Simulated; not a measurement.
# CaB5Si, r2SCAN: a self-consistent calculation at fixed positions

Program: an electronic-structure code (development build), plane waves with its own PAW datasets. The cell is a crystal's, with a point defect. It was generated, and needn't be a real material.

## Input

Lengths are in Å, energies in eV and positions fractional. Keys for the starting density, mixing and convergence are left out.

```yaml
crystal:
  lattice:
    - [4.284641, -0.030615, 0.001953]
    - [-0.030615, 4.28337, 0.003895]
    - [0.001953, 0.003895, 4.267559]
  atoms:
    - { symbol: Ca, position: [0.505733, 0.473643, 0.518886] }
    - { symbol: B, position: [0.010797, 0.010931, 0.302832] }
    - { symbol: B, position: [0.046887, 0.947074, 0.7225] }
    - { symbol: B, position: [0.279327, 0.992665, 0.977803] }
    - { symbol: Si, position: [0.685705, 0.021377, 0.964792] }
    - { symbol: B, position: [0.021507, 0.304916, 0.020295] }
    - { symbol: B, position: [0.949785, 0.73489, 0.962748] }
kpoints:
  mp_grid: { grid: [4, 4, 4], shift: [0.0, 0.0, 0.0] }
magnetization:
  spin_polarized: false
scf:
  occupations: { method: fermi_dirac, width: 0.0307 }
  lower_state_search: "off"
hamiltonian:
  pseudopotentials: { kind: paw }
  xc: r2scan
basis:
  ecutwfc: 500
```

## Result

- Free energy: -3240.3705 eV per cell, -462.9101 eV per atom (its zero depends on the PAW datasets)
- Energy extrapolated to zero smearing: -3240.3682 eV per cell
- Valence electrons: 29
- k-points at the start of the run: 36
- Spin: not polarised

Electrons near each atom are the smooth valence density's integral over a sphere (radii in Å: Ca 1.40, B 1.15, Si 1.40). The spheres may overlap, only waves up to 11 Å⁻¹ are summed, and the values aren't ionic charges.

| Atom | Electrons |
|---|---|
| Ca 1 | 8.40 |
| B 2 | 3.26 |
| B 3 | 3.99 |
| B 4 | 3.92 |
| Si 5 | 5.18 |
| B 6 | 3.30 |
| B 7 | 3.92 |

Long-wave Fourier components of the smooth valence density, as its integral over the cell times exp(-iG·r), in electrons:

| h k l | d, Å | Re | Im |
|---|---|---|---|
| 1 0 0 | 4.284 | -0.14 | -0.18 |
| 0 1 0 | 4.283 | 0.47 | -0.67 |
| 0 0 1 | 4.268 | 0.30 | 1.97 |
| 1 -1 0 | 3.051 | 7.27 | -2.54 |
| 0 1 1 | 3.026 | 5.80 | 0.77 |
| 1 0 1 | 3.025 | 7.06 | -0.79 |
| 1 0 -1 | 3.022 | 6.74 | 0.41 |
| 0 1 -1 | 3.020 | 7.68 | 1.05 |
| 1 1 0 | 3.008 | 6.62 | 0.31 |
| 1 -1 -1 | 2.483 | -6.69 | 0.03 |
| 1 -1 1 | 2.481 | -4.30 | 0.96 |
| 1 1 1 | 2.461 | -6.76 | -0.40 |
| 1 1 -1 | 2.456 | -5.63 | -1.53 |
| 2 0 0 | 2.142 | 5.55 | -0.11 |

This state isn't known to be the ground state.
